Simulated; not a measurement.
# Sr2GaTaO6, a composed functional: a self-consistent calculation at fixed positions

Program: an electronic-structure code (development build), plane waves with its own PAW datasets. The cell is strained, with displaced atoms. It was generated, and needn't be a real material.

## Input

Lengths are in Å, energies in eV and positions fractional. Keys for the starting density, mixing and convergence are left out.

```yaml
crystal:
  lattice:
    - [0.005084, 5.606829, 0.004176]
    - [5.593083, 0.005084, 0.001034]
    - [2.798352, 2.803, -3.973363]
  atoms:
    - { symbol: Sr, position: [0.740339, 0.249259, 0.506212] }
    - { symbol: Sr, position: [0.261722, 0.760149, 0.469071] }
    - { symbol: Ga, position: [0.994601, 0.986886, 0.995257] }
    - { symbol: Ta, position: [0.508401, 0.527747, 0.985938] }
    - { symbol: O, position: [0.26812, 0.24016, 0.503224] }
    - { symbol: O, position: [0.738798, 0.755618, 0.506111] }
    - { symbol: O, position: [0.24722, 0.289977, 0.978515] }
    - { symbol: O, position: [0.264406, 0.747258, 0.016214] }
    - { symbol: O, position: [0.786202, 0.745707, 0.980207] }
    - { symbol: O, position: [0.732126, 0.212192, 0.020066] }
kpoints:
  mp_grid: { grid: [2, 3, 3], shift: [0, 0, 0] }
magnetization:
  spin_polarized: false
scf:
  occupations: { method: fermi_dirac, width: 0.0566 }
hamiltonian:
  pseudopotentials: { kind: paw }
  xc: { preset: r2scan0, exx: 0.18 }
basis:
  ecutwfc: 500
```

## Result

The hybrid ran on the mesh above. Its free energy and density were then corrected to a 4×4×5 mesh, by adding the change that an r2SCAN run showed between the two meshes.

- Free energy: -24264.4244 eV per cell, -2426.4424 eV per atom (its zero depends on the PAW datasets)
- Valence electrons: 82
- k-points at the start of the run: 10
- Spin: not polarised

Electrons near each atom are the smooth valence density's integral over a sphere (radii in Å: Sr 1.40, Ga 1.40, Ta 1.40, O 0.95). The spheres may overlap, only waves up to 11 Å⁻¹ are summed, and the values aren't ionic charges.

| Atom | Electrons |
|---|---|
| Sr 1 | 8.00 |
| Sr 2 | 8.02 |
| Ga 3 | 12.88 |
| Ta 4 | 12.04 |
| O 5 | 5.79 |
| O 6 | 5.84 |
| O 7 | 5.77 |
| O 8 | 5.89 |
| O 9 | 5.86 |
| O 10 | 5.78 |

Long-wave Fourier components of the smooth valence density, as its integral over the cell times exp(-iG·r), in electrons:

| h k l | d, Å | Re | Im |
|---|---|---|---|
| 1 0 0 | 4.585 | -0.16 | 0.69 |
| 1 0 1 | 4.579 | 2.21 | 0.48 |
| 0 1 0 | 4.576 | 2.34 | 2.57 |
| 0 1 1 | 4.574 | 1.61 | 1.90 |
| 0 0 1 | 3.976 | 16.6 | 0.57 |
| 1 1 1 | 3.963 | 16.3 | 0.61 |
| 1 -1 0 | 3.956 | 16.2 | 1.19 |
| 1 1 0 | 2.809 | 14.0 | 2.52 |
| 1 -1 -1 | 2.805 | 13.9 | -1.89 |
| 1 1 2 | 2.805 | 13.8 | 1.71 |
| 2 0 1 | 2.803 | 14.6 | 2.18 |
| 1 -1 1 | 2.803 | 14.0 | 5.70 |
| 0 2 1 | 2.796 | 14.5 | -0.14 |
| 1 0 -1 | 2.398 | 5.25 | 0.32 |

This state isn't known to be the ground state.
